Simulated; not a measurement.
# Sn3La3Ag3, a composed functional: a self-consistent calculation at fixed positions

Program: an electronic-structure code (development build), plane waves with its own PAW datasets. The cell is a known structure type with other elements put in, then strained and with its atoms displaced. It was generated, and needn't be a real material.

## Input

Lengths are in Å, energies in eV and positions fractional. Keys for the starting density, mixing and convergence are left out.

```yaml
crystal:
  lattice:
    - [7.655447, -0.022102, -0.000447]
    - [-3.846865, 6.768215, -0.04956]
    - [-0.000262, -0.033735, 4.500776]
  atoms:
    - { symbol: Sn, position: [0.006651, 0.011681, 0.977487] }
    - { symbol: La, position: [0.586817, 0.013624, 0.972735] }
    - { symbol: La, position: [0.38421, 0.383152, 0.962234] }
    - { symbol: La, position: [0.01549, 0.579379, 0.007671] }
    - { symbol: Sn, position: [0.328723, 0.6668, 0.530687] }
    - { symbol: Sn, position: [0.666317, 0.321891, 0.527753] }
    - { symbol: Ag, position: [0.234761, 0.992531, 0.510677] }
    - { symbol: Ag, position: [0.777084, 0.752734, 0.510947] }
    - { symbol: Ag, position: [0.99969, 0.253955, 0.501484] }
kpoints:
  mp_grid: { grid: [3, 3, 4], shift: [0.5, 0.5, 0.0] }
magnetization:
  spin_polarized: false
scf:
  occupations: { method: gaussian, width: 0.0139 }
  lower_state_search: "off"
hamiltonian:
  pseudopotentials: { kind: paw }
  xc:
    exchange: { pbe: { weight: 1.0, kappa: 0.961, mu: 0.2339 } }
    correlation: pbe
basis:
  ecutwfc: 420
```

## Result

- Free energy: -59739.7480 eV per cell, -6637.7498 eV per atom (its zero depends on the PAW datasets)
- Energy extrapolated to zero smearing: -59739.7480 eV per cell
- Valence electrons: 132
- k-points at the start of the run: 19
- Spin: not polarised

Electrons near each atom are the smooth valence density's integral over a sphere (radii in Å: Sn 1.40, La 1.40, Ag 1.40). The spheres may overlap, only waves up to 11 Å⁻¹ are summed, and the values aren't ionic charges.

| Atom | Electrons |
|---|---|
| Sn 1 | 12.41 |
| La 2 | 8.25 |
| La 3 | 8.26 |
| La 4 | 8.23 |
| Sn 5 | 12.44 |
| Sn 6 | 12.46 |
| Ag 7 | 18.08 |
| Ag 8 | 17.99 |
| Ag 9 | 18.09 |

Long-wave Fourier components of the smooth valence density, as the integral over the cell of the density times exp(-iG·r), in electrons:

| h k l | d, Å | Re | Im |
|---|---|---|---|
| 0 1 0 | 6.756 | 12.5 | -2.91 |
| 1 -1 0 | 6.677 | 9.38 | -1.57 |
| 1 0 0 | 6.644 | 16.9 | -2.94 |
| 0 0 1 | 4.500 | -37.7 | 10.2 |
| 1 -2 0 | 3.892 | 7.05 | -19.7 |
| 1 1 0 | 3.873 | 8.21 | -14.4 |
| 2 -1 0 | 3.828 | 12.7 | 16.0 |
| 0 1 -1 | 3.772 | 0.61 | -3.36 |
| 1 -1 1 | 3.744 | 1.08 | 3.68 |
| 1 0 -1 | 3.739 | -3.15 | 0.57 |
| 0 1 1 | 3.720 | 0.99 | -1.56 |
| 1 -1 -1 | 3.720 | 0.57 | 1.37 |
| 1 0 1 | 3.713 | -1.97 | -3.45 |
| 0 2 0 | 3.378 | -7.24 | 0.23 |

This state isn't known to be the ground state.
